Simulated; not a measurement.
# Cu2K2O4, PBE +U: a self-consistent calculation at fixed positions

Program: an electronic-structure code (development build), plane waves with its own PAW datasets. The cell matches entry 1530993 of the Crystallography Open Database, at 1.043 times its volume per atom.

## Input

Lengths are in Å, energies in eV and positions fractional. Keys for the starting density, mixing and convergence are left out.

```yaml
crystal:
  lattice:
    - [2.2186267, 5.93273458, 0.0]
    - [2.2186267, -5.93273458, 0.0]
    - [0.0, 0.0, -5.49408039]
  atoms:
    - { symbol: Cu, position: [0.0059, 0.9941, 0.75] }
    - { symbol: Cu, position: [0.9941, 0.0059, 0.25] }
    - { symbol: K, position: [0.3005, 0.6995, 0.75] }
    - { symbol: K, position: [0.6995, 0.3005, 0.25] }
    - { symbol: O, position: [0.1049, 0.8951, 0.0] }
    - { symbol: O, position: [0.8951, 0.1049, 0.5] }
    - { symbol: O, position: [0.8951, 0.1049, 0.0] }
    - { symbol: O, position: [0.1049, 0.8951, 0.5] }
kpoints:
  mp_grid: { grid: [4, 4, 4], shift: [0.0, 0.0, 0.5] }
magnetization:
  spin_polarized: true
scf:
  occupations: { method: fermi_dirac, width: 0.1277 }
hamiltonian:
  pseudopotentials: { kind: paw }
  xc: pbe
  hubbard:
    projectors: all-electron-ortho-atomic
    sites: [{ species: Cu, l: d, u: 3.6, j: 0.67 }]
basis:
  ecutwfc: 420
```

## Result

- Free energy: -18592.0988 eV per cell, -2324.0124 eV per atom (its zero depends on the PAW datasets)
- Energy extrapolated to zero smearing: -18592.0872 eV per cell
- Valence electrons: 80
- k-points at the start of the run: 14
- Spin: collinear, with every site's spin moment under 0.01 μB

Electrons near each atom are the smooth valence density's integral over a sphere (radii in Å: Cu 1.40, K 1.40, O 0.95). The spheres may overlap, only waves up to 11 Å⁻¹ are summed, and the values aren't ionic charges.

| Atom | Electrons |
|---|---|
| Cu 1 | 19.74 |
| Cu 2 | 19.74 |
| K 3 | 7.85 |
| K 4 | 7.85 |
| O 5 | 5.60 |
| O 6 | 5.60 |
| O 7 | 5.60 |
| O 8 | 5.60 |

Long-wave Fourier components of the smooth valence density, as its integral over the cell times exp(-iG·r), in electrons:

| h k l | d, Å | Re | Im |
|---|---|---|---|
| 1 -1 0 | 5.933 | 28.5 | 0.00 |
| 0 1 0 | 4.156 | 44.9 | 0.00 |
| 1 0 0 | 4.156 | 44.9 | 0.00 |
| 1 -1 1 | 4.031 | -5.09 | 0.00 |
| 1 -1 -1 | 4.031 | 5.09 | 0.00 |
| 0 1 1 | 3.315 | -11.6 | 0.00 |
| 0 1 -1 | 3.315 | 11.6 | 0.00 |
| 1 0 1 | 3.315 | 11.6 | 0.00 |
| 1 0 -1 | 3.315 | -11.6 | 0.00 |
| 2 -2 0 | 2.966 | 15.5 | 0.00 |
| 1 -2 0 | 2.953 | 29.4 | 0.00 |
| 2 -1 0 | 2.953 | 29.4 | 0.00 |
| 0 0 2 | 2.747 | -20.0 | 0.00 |
| 2 -2 1 | 2.610 | 12.4 | 0.00 |

This state isn't known to be the ground state.
